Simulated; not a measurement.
# C3Ti6N2, PBE +U: a self-consistent calculation at fixed positions

Program: an electronic-structure code (development build), plane waves with its own PAW datasets. The cell is a known structure type with other elements put in, at an estimated volume. It was generated, and needn't be a real material.

## Input

Lengths are in Å, energies in eV and positions fractional. Keys for the starting density, mixing and convergence are left out.

```yaml
crystal:
  lattice:
    - [1.61382, 2.795217, 0.0]
    - [-1.61382, 2.795217, 0.0]
    - [0.0, -1.863475, 13.259685]
  atoms:
    - { symbol: C, position: [0.0, 0.0, 0.0] }
    - { symbol: Ti, position: [0.8079, 0.8079, 0.4237], spin: 1.0 }
    - { symbol: Ti, position: [0.1921, 0.1921, 0.5763], spin: -1.0 }
    - { symbol: Ti, position: [0.6909, 0.6909, 0.0727], spin: 1.0 }
    - { symbol: Ti, position: [0.3091, 0.3091, 0.9273], spin: 1.0 }
    - { symbol: C, position: [0.1346, 0.1346, 0.4038] }
    - { symbol: C, position: [0.8654, 0.8654, 0.5962] }
    - { symbol: Ti, position: [0.0843, 0.0843, 0.2529], spin: -1.0 }
    - { symbol: Ti, position: [0.9157, 0.9157, 0.7471], spin: 1.0 }
    - { symbol: "N", position: [0.7402, 0.7402, 0.2206] }
    - { symbol: "N", position: [0.2598, 0.2598, 0.7794] }
kpoints:
  mp_grid: { grid: [6, 6, 2], shift: [0.5, 0.5, 0.0] }
magnetization:
  spin_polarized: true
scf:
  occupations: { method: fermi_dirac, width: 0.0101 }
hamiltonian:
  pseudopotentials: { kind: paw }
  xc: pbe
  hubbard:
    sites: [{ species: Ti, l: d, u_eff: 5.14 }]
    projectors: all-electron-ortho-atomic
basis:
  ecutwfc: 420
```

## Result

- Free energy: -16495.5444 eV per cell, -1499.5949 eV per atom (its zero depends on the PAW datasets)
- Energy extrapolated to zero smearing: -16495.5442 eV per cell
- Valence electrons: 94
- k-points at the start of the run: 24
- Spin: collinear
- Total spin moment of the cell: about -1.4 μB

Electrons near each atom are the smooth valence density's integral over a sphere (radii in Å: C 1.06, Ti 1.40, N 1.02). The spheres may overlap, only waves up to 11 Å⁻¹ are summed, and the values aren't ionic charges. The spin moments are the program's own, from other spheres that don't overlap.

| Atom | Electrons | Spin moment, μB |
|---|---|---|
| C 1 | 4.13 | -0.09 |
| Ti 2 | 12.10 | -0.38 |
| Ti 3 | 12.10 | -0.38 |
| Ti 4 | 11.64 | 0.22 |
| Ti 5 | 11.64 | 0.22 |
| C 6 | 4.39 | 0.10 |
| C 7 | 4.39 | 0.10 |
| Ti 8 | 11.99 | -0.27 |
| Ti 9 | 11.99 | -0.27 |
| N 10 | 5.25 | 0.04 |
| N 11 | 5.25 | 0.04 |

Long-wave Fourier components of the smooth valence density, as its integral over the cell times exp(-iG·r), in electrons:

| h k l | d, Å | Re | Im |
|---|---|---|---|
| 0 0 1 | 13.260 | -0.92 | 0.00 |
| 0 0 2 | 6.630 | 1.75 | 0.00 |
| 0 0 3 | 4.420 | 2.66 | 0.00 |
| 0 0 4 | 3.315 | 10.3 | 0.00 |
| 1 0 0 | 2.788 | 16.9 | 0.00 |
| 0 1 0 | 2.788 | 16.9 | 0.00 |
| 1 1 -1 | 2.788 | 16.9 | 0.00 |
| 1 0 -1 | 2.768 | -18.3 | 0.00 |
| 0 1 -1 | 2.768 | -18.3 | 0.00 |
| 1 1 0 | 2.768 | -18.3 | 0.00 |
| 1 0 1 | 2.691 | -0.23 | 0.00 |
| 0 1 1 | 2.691 | -0.23 | 0.00 |
| 1 1 -2 | 2.691 | -0.24 | 0.00 |
| 0 0 5 | 2.652 | 11.6 | 0.00 |

This state isn't known to be the ground state.
